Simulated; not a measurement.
# F7Ba4, a composed functional: a self-consistent calculation at fixed positions

Program: an electronic-structure code (development build), plane waves with its own PAW datasets. The system is an isolated atom, molecule or cluster in a periodic box.

## Input

Lengths are in Å, energies in eV and positions fractional. Keys for the starting density, mixing and convergence are left out.

```yaml
crystal:
  lattice:
    - [14.806736, 0.0, 0.0]
    - [0.0, 14.864353, 0.0]
    - [0.0, 0.0, 15.932111]
  atoms:
    - { symbol: F, position: [0.500295058, 0.4896309, 0.502862249] }
    - { symbol: F, position: [0.528413003, 0.429999312, 0.3265898] }
    - { symbol: F, position: [0.351411994, 0.604048298, 0.444454144] }
    - { symbol: Ba, position: [0.37813964, 0.444753773, 0.394734164] }
    - { symbol: F, position: [0.365317611, 0.350049857, 0.52834436] }
    - { symbol: F, position: [0.622018648, 0.636429923, 0.476021214] }
    - { symbol: Ba, position: [0.648588006, 0.476440589, 0.425710709] }
    - { symbol: F, position: [0.646573934, 0.36713637, 0.545203778] }
    - { symbol: Ba, position: [0.472324448, 0.649950143, 0.54070859] }
    - { symbol: F, position: [0.471413359, 0.54316675, 0.6734102] }
    - { symbol: Ba, position: [0.49732564, 0.395637209, 0.617419667] }
kpoints:
  mp_grid: { grid: [1, 1, 1], shift: [0, 0, 0] }
magnetization:
  spin_polarized: true
scf:
  occupations: { method: fermi_dirac }
hamiltonian:
  pseudopotentials: { kind: paw }
  xc:
    exchange: pbe
    correlation: pbe
    exx: { coeff: 0.143, omega: 0.286 }
basis:
  ecutwfc: 420
```

## Result

- Free energy: -29482.6159 eV per cell, -2680.2378 eV per atom (its zero depends on the PAW datasets)
- Valence electrons: 89
- k-points at the start of the run: 1
- Spin: collinear, with every site's spin moment under 0.01 μB

Electrons near each atom are the smooth valence density's integral over a sphere (radii in Å: F 0.96, Ba 1.40). The spheres may overlap, only waves up to 11 Å⁻¹ are summed, and the values aren't ionic charges.

| Atom | Electrons |
|---|---|
| F 1 | 6.79 |
| F 2 | 6.70 |
| F 3 | 6.70 |
| Ba 4 | 7.35 |
| F 5 | 6.69 |
| F 6 | 6.70 |
| Ba 7 | 7.36 |
| F 8 | 6.70 |
| Ba 9 | 7.37 |
| F 10 | 6.70 |
| Ba 11 | 7.43 |

Long-wave Fourier components of the smooth valence density, as its integral over the cell times exp(-iG·r), in electrons:

| h k l | d, Å | Re | Im |
|---|---|---|---|
| 0 0 1 | 15.932 | -72.6 | -1.45 |
| 0 1 0 | 14.864 | -70.0 | -5.53 |
| 1 0 0 | 14.807 | -69.7 | -1.18 |
| 0 1 1 | 10.869 | 55.7 | 5.95 |
| 0 1 -1 | 10.869 | 56.2 | 0.01 |
| 1 0 1 | 10.846 | 55.9 | -1.35 |
| 1 0 -1 | 10.846 | 55.3 | 2.10 |
| 1 1 0 | 10.490 | 55.9 | 3.85 |
| 1 -1 0 | 10.490 | 54.6 | -2.85 |
| 1 1 1 | 8.762 | -42.5 | -0.28 |
| 1 1 -1 | 8.762 | -43.9 | -1.75 |
| 1 -1 1 | 8.762 | -44.6 | 0.92 |
| 1 -1 -1 | 8.762 | -41.3 | 1.79 |
| 0 0 2 | 7.966 | 38.1 | 2.35 |

This state isn't known to be the ground state.
